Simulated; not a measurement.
# F4K4, BLYP: a self-consistent calculation at fixed positions

Program: an electronic-structure code (development build), plane waves with its own PAW datasets. The cell is a known structure type with other elements put in, then strained and with its atoms displaced. It was generated, and needn't be a real material.

## Input

Lengths are in Å, energies in eV and positions fractional. Keys for the starting density, mixing and convergence are left out.

```yaml
crystal:
  lattice:
    - [4.993928, -0.040628, -0.010687]
    - [-2.532149, 4.458743, 0.019331]
    - [-0.02332, 0.035245, 10.570687]
  atoms:
    - { symbol: F, position: [0.337826, 0.666427, 0.636023] }
    - { symbol: F, position: [0.661638, 0.334817, 0.137869] }
    - { symbol: F, position: [0.324066, 0.665257, 0.869139] }
    - { symbol: F, position: [0.688152, 0.33439, 0.36809] }
    - { symbol: K, position: [0.338128, 0.673741, 0.248877] }
    - { symbol: K, position: [0.661619, 0.325602, 0.749247] }
    - { symbol: K, position: [0.994704, 0.994184, 0.000283] }
    - { symbol: K, position: [0.008477, 0.990916, 0.499067] }
kpoints:
  mp_grid: { grid: [4, 4, 2], shift: [0.0, 0.0, 0.0] }
magnetization:
  spin_polarized: false
scf:
  occupations: { method: fermi_dirac }
  lower_state_search: "off"
hamiltonian:
  pseudopotentials: { kind: paw }
  xc: blyp
basis:
  ecutwfc: 420
```

## Result

- Free energy: -9424.3117 eV per cell, -1178.0390 eV per atom (its zero depends on the PAW datasets)
- Energy extrapolated to zero smearing: -9424.3117 eV per cell
- Valence electrons: 64
- k-points at the start of the run: 20
- Spin: not polarised

Electrons near each atom are the smooth valence density's integral over a sphere (radii in Å: F 0.96, K 1.40). The spheres may overlap, only waves up to 11 Å⁻¹ are summed, and the values aren't ionic charges.

| Atom | Electrons |
|---|---|
| F 1 | 6.61 |
| F 2 | 6.61 |
| F 3 | 6.61 |
| F 4 | 6.61 |
| K 5 | 7.77 |
| K 6 | 7.77 |
| K 7 | 7.76 |
| K 8 | 7.76 |

Long-wave Fourier components of the smooth valence density, as its integral over the cell times exp(-iG·r), in electrons:

| h k l | d, Å | Re | Im |
|---|---|---|---|
| 0 0 1 | 10.570 | -0.01 | -0.15 |
| 0 0 2 | 5.285 | -2.93 | 0.00 |
| 0 1 0 | 4.438 | -6.35 | 0.62 |
| 1 -1 0 | 4.382 | -7.50 | -0.46 |
| 1 0 0 | 4.322 | -6.27 | 0.06 |
| 0 1 1 | 4.101 | -5.40 | 0.25 |
| 0 1 -1 | 4.083 | 5.35 | 0.18 |
| 1 -1 -1 | 4.058 | 5.90 | 0.22 |
| 1 -1 1 | 4.038 | -5.17 | 0.68 |
| 1 0 -1 | 4.002 | -6.48 | 0.01 |
| 1 0 1 | 4.000 | 5.87 | -0.66 |
| 0 0 3 | 3.523 | -0.08 | 0.14 |
| 0 1 2 | 3.409 | 17.8 | 0.75 |
| 0 1 -2 | 3.388 | 17.6 | 0.68 |

This state isn't known to be the ground state.
